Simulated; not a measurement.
# Ti2O4, PBE: a self-consistent calculation at fixed positions

Program: an electronic-structure code (development build), plane waves with its own PAW datasets. The cell is strained, with displaced atoms. It was generated, and needn't be a real material.

## Input

Lengths are in Å, energies in eV and positions fractional. Keys for the starting density, mixing and convergence are left out.

```yaml
crystal:
  lattice:
    - [-1.91698809, 1.84738351, 4.76497239]
    - [1.87122028, -1.8908927, 4.76407464]
    - [1.97331858, 1.94722319, -4.78226627]
  atoms:
    - { symbol: Ti, position: [0.00510011, 0.0046831, 0.01392753] }
    - { symbol: Ti, position: [0.7487551, 0.25227668, 0.50214803] }
    - { symbol: O, position: [0.17482853, 0.17978205, 0.99261401] }
    - { symbol: O, position: [0.92145894, 0.44023223, 0.51045058] }
    - { symbol: O, position: [0.5667752, 0.07412841, 0.50802328] }
    - { symbol: O, position: [0.81731412, 0.83418391, 0.00849511] }
kpoints:
  mp_grid: { grid: [5, 5, 7], shift: [0.5, 0.5, 0.0] }
magnetization:
  spin_polarized: false
scf:
  occupations: { method: cold, width: 0.0233 }
  lower_state_search: "off"
hamiltonian:
  pseudopotentials: { kind: paw }
  xc: pbe
basis:
  ecutwfc: 420
```

## Result

- Free energy: -7273.7244 eV per cell, -1212.2874 eV per atom (its zero depends on the PAW datasets)
- Energy extrapolated to zero smearing: -7273.7244 eV per cell
- Valence electrons: 48
- k-points at the start of the run: 88
- Spin: not polarised

Electrons near each atom are the smooth valence density's integral over a sphere (radii in Å: Ti 1.40, O 0.95). The spheres may overlap, only waves up to 11 Å⁻¹ are summed, and the values aren't ionic charges.

| Atom | Electrons |
|---|---|
| Ti 1 | 12.82 |
| Ti 2 | 12.83 |
| O 3 | 5.86 |
| O 4 | 5.90 |
| O 5 | 5.86 |
| O 6 | 5.89 |

Long-wave Fourier components of the smooth valence density, as its integral over the cell times exp(-iG·r), in electrons:

| h k l | d, Å | Re | Im |
|---|---|---|---|
| 1 1 -1 | 4.764 | -0.03 | 0.63 |
| 1 0 -1 | 3.576 | 12.5 | -12.0 |
| 0 1 0 | 3.553 | 12.4 | -12.5 |
| 0 1 -1 | 3.535 | 12.1 | 12.4 |
| 1 0 0 | 3.514 | 12.0 | 12.2 |
| 0 0 1 | 2.740 | -0.02 | -0.03 |
| 1 -1 0 | 2.661 | 0.01 | -0.29 |
| 2 1 -2 | 2.460 | -0.53 | -1.10 |
| 1 2 -2 | 2.446 | -1.96 | 2.42 |
| 1 2 -1 | 2.437 | -1.50 | -1.04 |
| 2 1 -1 | 2.425 | -2.10 | 1.42 |
| 1 1 -2 | 2.389 | 1.98 | 0.34 |
| 2 2 -2 | 2.382 | 8.62 | 0.28 |
| 1 1 0 | 2.362 | 2.44 | -0.27 |

This state isn't known to be the ground state.
